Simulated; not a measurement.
# H2S, PBE: a self-consistent calculation at fixed positions

Program: an electronic-structure code (development build), plane waves with its own PAW datasets. The cell is a known structure type with other elements put in, at an estimated volume, with no exact symmetry. It was generated, and needn't be a real material.

## Input

Lengths are in Å, energies in eV and positions fractional. Keys for the starting density, mixing and convergence are left out.

```yaml
crystal:
  lattice:
    - [0.06717819, 2.84285663, 2.83626245]
    - [2.80592762, 0.06402117, 2.83942048]
    - [2.82663318, 2.86671921, 0.04331561]
  atoms:
    - { symbol: H, position: [0.221139, 0.187725, 0.298065] }
    - { symbol: H, position: [0.704094, 0.772848, 0.798914] }
    - { symbol: S, position: [0.992511, 0.019162, 0.005811] }
kpoints:
  mp_grid: { grid: [6, 6, 6], shift: [0.5, 0.5, 0.0] }
magnetization:
  spin_polarized: false
scf:
  occupations: { method: fermi_dirac, width: 0.0667 }
  lower_state_search: "off"
hamiltonian:
  pseudopotentials: { kind: paw }
  xc: pbe
basis:
  ecutwfc: 420
```

## Result

- Free energy: -929.8827 eV per cell, -309.9609 eV per atom (its zero depends on the PAW datasets)
- Energy extrapolated to zero smearing: -929.8801 eV per cell
- Valence electrons: 8
- k-points at the start of the run: 108
- Spin: not polarised

Electrons near each atom are the smooth valence density's integral over a sphere (radii in Å: H 0.66, S 1.32). The spheres may overlap, only waves up to 11 Å⁻¹ are summed, and the values aren't ionic charges.

| Atom | Electrons |
|---|---|
| H 1 | 0.39 |
| H 2 | 0.39 |
| S 3 | 4.84 |

Long-wave Fourier components of the smooth valence density, as the integral over the cell of the density times exp(-iG·r), in electrons:

| h k l | d, Å | Re | Im |
|---|---|---|---|
| 1 1 1 | 3.308 | 2.67 | -0.35 |
| 0 0 1 | 3.241 | 2.83 | -0.09 |
| 0 1 0 | 3.210 | 3.04 | -0.30 |
| 1 0 0 | 3.204 | 2.73 | 0.10 |
| 1 0 1 | 2.821 | 1.27 | 0.09 |
| 1 1 0 | 2.816 | 1.33 | -0.56 |
| 0 1 1 | 2.781 | 1.23 | -0.16 |
| 1 1 2 | 2.012 | 1.31 | -0.27 |
| 2 1 1 | 2.007 | 1.31 | 0.16 |
| 1 2 1 | 1.995 | 1.21 | -0.04 |
| 0 1 -1 | 1.979 | 1.19 | 0.21 |
| 1 0 -1 | 1.963 | 1.15 | 0.38 |
| 1 -1 0 | 1.951 | 1.16 | 0.17 |
| 2 1 2 | 1.723 | 0.37 | 0.00 |

This state isn't known to be the ground state.
